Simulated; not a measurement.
# I6Cs2Te, r2SCAN: a self-consistent calculation at fixed positions

Program: an electronic-structure code (development build), plane waves with its own PAW datasets. The cell is a slab in vacuum. It was generated, and needn't be a real material.

## Input

Lengths are in Å, energies in eV and positions fractional. Keys for the starting density, mixing and convergence are left out.

```yaml
crystal:
  lattice:
    - [8.422461, 0.0, 0.0]
    - [4.456153, 7.198561, 0.0]
    - [0.0, 0.0, 20.72914055]
  atoms:
    - { symbol: I, position: [0.992473, 0.507791, 0.58825041] }
    - { symbol: I, position: [0.504677, 0.989188, 0.58994923] }
    - { symbol: I, position: [0.329343, 0.842201, 0.41327593] }
    - { symbol: I, position: [0.818536, 0.34642, 0.42266132] }
    - { symbol: I, position: [0.36354, 0.318725, 0.41005077] }
    - { symbol: I, position: [0.006361, 0.022206, 0.57787272] }
    - { symbol: Cs, position: [0.497083, 0.523508, 0.58204761] }
    - { symbol: Cs, position: [0.837621, 0.832635, 0.41259251] }
    - { symbol: Te, position: [0.168941, 0.176268, 0.48927771] }
kpoints:
  mp_grid: { grid: [3, 3, 1], shift: [0.5, 0.5, 0.0] }
magnetization:
  spin_polarized: false
scf:
  occupations: { method: cold, width: 0.1088 }
  lower_state_search: "off"
hamiltonian:
  pseudopotentials: { kind: paw }
  xc: r2scan
efield:
  axis: 3
  dipole_correction: true
  amplitude: 0.02
basis:
  ecutwfc: 500
```

## Result

- Free energy: -63542.4525 eV per cell, -7060.2725 eV per atom (its zero depends on the PAW datasets)
- Energy extrapolated to zero smearing: -63542.4525 eV per cell
- Valence electrons: 136
- k-points at the start of the run: 5
- Spin: not polarised

Electrons near each atom are the smooth valence density's integral over a sphere (radii in Å: I 1.40, Cs 1.40, Te 1.40). The spheres may overlap, only waves up to 11 Å⁻¹ are summed, and the values aren't ionic charges.

| Atom | Electrons |
|---|---|
| I 1 | 15.04 |
| I 2 | 15.05 |
| I 3 | 15.08 |
| I 4 | 15.08 |
| I 5 | 15.07 |
| I 6 | 15.06 |
| Cs 7 | 6.67 |
| Cs 8 | 6.66 |
| Te 9 | 13.77 |

Long-wave Fourier components of the smooth valence density, as its integral over the cell times exp(-iG·r), in electrons:

| h k l | d, Å | Re | Im |
|---|---|---|---|
| 0 0 1 | 20.729 | -117 | -1.08 |
| 0 0 2 | 10.365 | 69.4 | 1.98 |
| 1 1 0 | 7.377 | -11.4 | -22.6 |
| 0 1 0 | 7.199 | 11.3 | -19.6 |
| 1 0 0 | 7.161 | 7.88 | -17.1 |
| 1 1 1 | 6.950 | 8.44 | 13.8 |
| 1 1 -1 | 6.950 | 10.9 | 28.9 |
| 0 0 3 | 6.910 | -10.5 | -2.65 |
| 0 1 1 | 6.800 | -15.3 | 23.5 |
| 0 1 -1 | 6.800 | -5.65 | 13.8 |
| 1 0 1 | 6.769 | -13.0 | 23.1 |
| 1 0 -1 | 6.769 | -3.63 | 8.24 |
| 1 1 2 | 6.010 | -2.62 | -5.73 |
| 1 1 -2 | 6.010 | -8.31 | -29.9 |

This state isn't known to be the ground state.
